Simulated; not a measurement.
# H4, r2SCAN: a self-consistent calculation at fixed positions

Program: an electronic-structure code (development build), plane waves with its own PAW datasets. The cell is a known structure type with other elements put in, at an estimated volume, with no exact symmetry. It was generated, and needn't be a real material.

## Input

Lengths are in Å, energies in eV and positions fractional. Keys for the starting density, mixing and convergence are left out.

```yaml
crystal:
  lattice:
    - [1.05413236, 1.823146, -0.00612086]
    - [-1.04924247, 1.82032337, -0.00623177]
    - [0.0003567, -0.02309562, 6.74203602]
  atoms:
    - { symbol: H, position: [0.029856, 0.016654, 0.003026] }
    - { symbol: H, position: [0.023358, 0.947973, 0.494313] }
    - { symbol: H, position: [0.336309, 0.33854, 0.753038] }
    - { symbol: H, position: [0.702201, 0.655253, 0.248103] }
kpoints:
  mp_grid: { grid: [10, 10, 3], shift: [0.0, 0.5, 0.5] }
magnetization:
  spin_polarized: false
scf:
  occupations: { method: fermi_dirac }
  lower_state_search: "off"
hamiltonian:
  pseudopotentials: { kind: paw }
  xc: r2scan
basis:
  ecutwfc: 500
```

## Result

- Free energy: -56.5253 eV per cell, -14.1313 eV per atom (its zero depends on the PAW datasets)
- Energy extrapolated to zero smearing: -56.5114 eV per cell
- Valence electrons: 4
- k-points at the start of the run: 150
- Spin: not polarised

Electrons near each atom are the smooth valence density's integral over a sphere (radii in Å: H 0.66). The spheres may overlap, only waves up to 11 Å⁻¹ are summed, and the values aren't ionic charges.

| Atom | Electrons |
|---|---|
| H 1 | 0.41 |
| H 2 | 0.41 |
| H 3 | 0.41 |
| H 4 | 0.41 |

Long-wave Fourier components of the smooth valence density, as its integral over the cell times exp(-iG·r), in electrons:

| h k l | d, Å | Re | Im |
|---|---|---|---|
| 0 0 1 | 6.742 | 0.03 | -0.05 |
| 0 0 2 | 3.371 | 0.00 | 0.03 |
| 0 0 3 | 2.247 | -0.04 | -0.07 |
| 1 0 0 | 1.824 | 0.29 | -0.06 |
| 1 1 0 | 1.822 | 0.21 | 0.00 |
| 0 1 0 | 1.819 | 0.21 | 0.05 |
| 1 0 -1 | 1.762 | -0.41 | 0.05 |
| 1 1 -1 | 1.762 | 0.36 | -0.13 |
| 1 0 1 | 1.759 | 0.40 | -0.07 |
| 0 1 -1 | 1.758 | -0.36 | -0.09 |
| 1 1 1 | 1.756 | -0.38 | -0.08 |
| 0 1 1 | 1.755 | 0.38 | -0.10 |
| 0 0 4 | 1.685 | 0.78 | 0.01 |
| 1 1 -2 | 1.607 | 0.55 | -0.04 |

This state isn't known to be the ground state.
